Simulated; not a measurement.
# Cs2Zr2Cu2Se6, PBE: a self-consistent calculation at fixed positions

Program: an electronic-structure code (development build), plane waves with its own PAW datasets. The cell is a slab in vacuum. It was generated, and needn't be a real material.

## Input

Lengths are in Å, energies in eV and positions fractional. Keys for the starting density, mixing and convergence are left out.

```yaml
crystal:
  lattice:
    - [8.069746, 0.0, 0.0]
    - [-0.05064, 10.00005, 0.0]
    - [0.0, 0.0, 12.284637]
  atoms:
    - { symbol: Cs, position: [0.607414, 0.758043, 0.273938] }
    - { symbol: Cs, position: [0.541106, 0.239945, 0.129431] }
    - { symbol: Zr, position: [0.019349, 0.995644, 0.040676] }
    - { symbol: Zr, position: [0.021562, 0.501596, 0.049998] }
    - { symbol: Cu, position: [0.138368, 0.755159, 0.196507] }
    - { symbol: Cu, position: [0.009466, 0.253824, 0.209502] }
    - { symbol: Se, position: [0.289027, 0.954242, 0.171172] }
    - { symbol: Se, position: [0.862241, 0.455423, 0.244891] }
    - { symbol: Se, position: [0.854734, 0.049507, 0.233412] }
    - { symbol: Se, position: [0.29465, 0.537046, 0.165745] }
    - { symbol: Se, position: [0.909826, 0.758003, 0.070299] }
    - { symbol: Se, position: [0.121819, 0.256491, 0.028354] }
kpoints:
  mp_grid: { grid: [3, 2, 1], shift: [0.5, 0.0, 0.0] }
magnetization:
  spin_polarized: false
scf:
  occupations: { method: methfessel_paxton, width: 0.0178 }
  lower_state_search: "off"
hamiltonian:
  pseudopotentials: { kind: paw }
  xc: pbe
basis:
  ecutwfc: 420
```

## Result

- Free energy: -65781.3447 eV per cell, -5481.7787 eV per atom (its zero depends on the PAW datasets)
- Energy extrapolated to zero smearing: -65781.3447 eV per cell
- Valence electrons: 176
- k-points at the start of the run: 4
- Spin: not polarised

Electrons near each atom are the smooth valence density's integral over a sphere (radii in Å: Cs 1.40, Zr 1.40, Cu 1.40, Se 1.40). The spheres may overlap, only waves up to 11 Å⁻¹ are summed, and the values aren't ionic charges.

| Atom | Electrons |
|---|---|
| Cs 1 | 6.69 |
| Cs 2 | 6.70 |
| Zr 3 | 9.89 |
| Zr 4 | 9.92 |
| Cu 5 | 18.44 |
| Cu 6 | 18.49 |
| Se 7 | 15.01 |
| Se 8 | 14.97 |
| Se 9 | 14.97 |
| Se 10 | 14.97 |
| Se 11 | 15.15 |
| Se 12 | 15.13 |

Long-wave Fourier components of the smooth valence density, as its integral over the cell times exp(-iG·r), in electrons:

| h k l | d, Å | Re | Im |
|---|---|---|---|
| 0 0 1 | 12.285 | 84.0 | -124 |
| 0 1 0 | 10.000 | 0.81 | -0.71 |
| 1 0 0 | 8.070 | 72.6 | -19.3 |
| 0 1 1 | 7.755 | 4.44 | -2.56 |
| 0 1 -1 | 7.755 | -2.26 | -1.90 |
| 1 0 1 | 6.745 | 33.0 | -64.8 |
| 1 0 -1 | 6.745 | 51.9 | 20.7 |
| 1 -1 0 | 6.296 | -6.60 | 11.5 |
| 1 1 0 | 6.264 | 5.43 | -9.02 |
| 0 0 2 | 6.142 | -40.7 | -80.2 |
| 1 -1 1 | 5.603 | 18.3 | 15.8 |
| 1 -1 -1 | 5.603 | -2.46 | -19.6 |
| 1 1 1 | 5.581 | -15.7 | -9.57 |
| 1 1 -1 | 5.581 | 3.91 | 21.3 |

This state isn't known to be the ground state.
